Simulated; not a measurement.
# Au4Sb8La4, PBE: a self-consistent calculation at fixed positions

Program: an electronic-structure code (development build), plane waves with its own PAW datasets. The cell is a slab in vacuum. It was generated, and needn't be a real material.

## Input

Lengths are in Å, energies in eV and positions fractional. Keys for the starting density, mixing and convergence are left out.

```yaml
crystal:
  lattice:
    - [10.666777, 0.0, 0.0]
    - [0.014043, 4.55424, 0.0]
    - [0.0, 0.0, 18.009781]
  atoms:
    - { symbol: Au, position: [0.998039, 0.699044, 0.193895] }
    - { symbol: Au, position: [0.99701, 0.754508, 0.435282] }
    - { symbol: Au, position: [0.00663, 0.266726, 0.065109] }
    - { symbol: Au, position: [0.003336, 0.249165, 0.312956] }
    - { symbol: Sb, position: [0.168469, 0.287225, 0.189649] }
    - { symbol: Sb, position: [0.175731, 0.266985, 0.452112] }
    - { symbol: Sb, position: [0.837366, 0.795467, 0.064878] }
    - { symbol: Sb, position: [0.821245, 0.726274, 0.313613] }
    - { symbol: La, position: [0.735693, 0.182561, 0.178655] }
    - { symbol: La, position: [0.751367, 0.289549, 0.43959] }
    - { symbol: La, position: [0.256338, 0.74451, 0.061647] }
    - { symbol: La, position: [0.244706, 0.735437, 0.314518] }
    - { symbol: Sb, position: [0.484106, 0.708716, 0.185837] }
    - { symbol: Sb, position: [0.504026, 0.71808, 0.435714] }
    - { symbol: Sb, position: [0.499806, 0.269371, 0.074347] }
    - { symbol: Sb, position: [0.505268, 0.273537, 0.30906] }
kpoints:
  mp_grid: { grid: [2, 4, 1], shift: [0.0, 0.0, 0.0] }
magnetization:
  spin_polarized: false
scf:
  occupations: { method: fermi_dirac }
  lower_state_search: "off"
hamiltonian:
  pseudopotentials: { kind: paw }
  xc: pbe
basis:
  ecutwfc: 420
```

## Result

- Free energy: -129479.7546 eV per cell, -8092.4847 eV per atom (its zero depends on the PAW datasets)
- Energy extrapolated to zero smearing: -129479.5829 eV per cell
- Valence electrons: 240
- k-points at the start of the run: 6
- Spin: not polarised

Electrons near each atom are the smooth valence density's integral over a sphere (radii in Å: Au 1.40, Sb 1.40, La 1.40). The spheres may overlap, only waves up to 11 Å⁻¹ are summed, and the values aren't ionic charges.

| Atom | Electrons |
|---|---|
| Au 1 | 17.86 |
| Au 2 | 17.74 |
| Au 3 | 17.76 |
| Au 4 | 17.78 |
| Sb 5 | 13.20 |
| Sb 6 | 12.94 |
| Sb 7 | 13.09 |
| Sb 8 | 13.11 |
| La 9 | 8.23 |
| La 10 | 8.15 |
| La 11 | 8.13 |
| La 12 | 8.16 |
| Sb 13 | 13.10 |
| Sb 14 | 12.99 |
| Sb 15 | 13.09 |
| Sb 16 | 13.02 |

Long-wave Fourier components of the smooth valence density, as the integral over the cell of the density times exp(-iG·r), in electrons:

| h k l | d, Å | Re | Im |
|---|---|---|---|
| 0 0 1 | 18.010 | -1.17 | -154 |
| 1 0 0 | 10.667 | 42.2 | -1.34 |
| 1 0 1 | 9.178 | -0.77 | -23.9 |
| 1 0 -1 | 9.178 | -0.84 | 28.2 |
| 0 0 2 | 9.005 | -1.29 | -3.23 |
| 1 0 2 | 6.881 | -1.41 | 1.19 |
| 1 0 -2 | 6.881 | 4.09 | -2.41 |
| 0 0 3 | 6.003 | -5.76 | -54.1 |
| 2 0 0 | 5.333 | 56.6 | -1.01 |
| 1 0 3 | 5.232 | 5.30 | 2.85 |
| 1 0 -3 | 5.232 | -0.34 | 19.0 |
| 2 0 1 | 5.114 | 1.30 | -26.2 |
| 2 0 -1 | 5.114 | 1.67 | 50.8 |
| 2 0 2 | 4.589 | -2.10 | -1.06 |

This state isn't known to be the ground state.
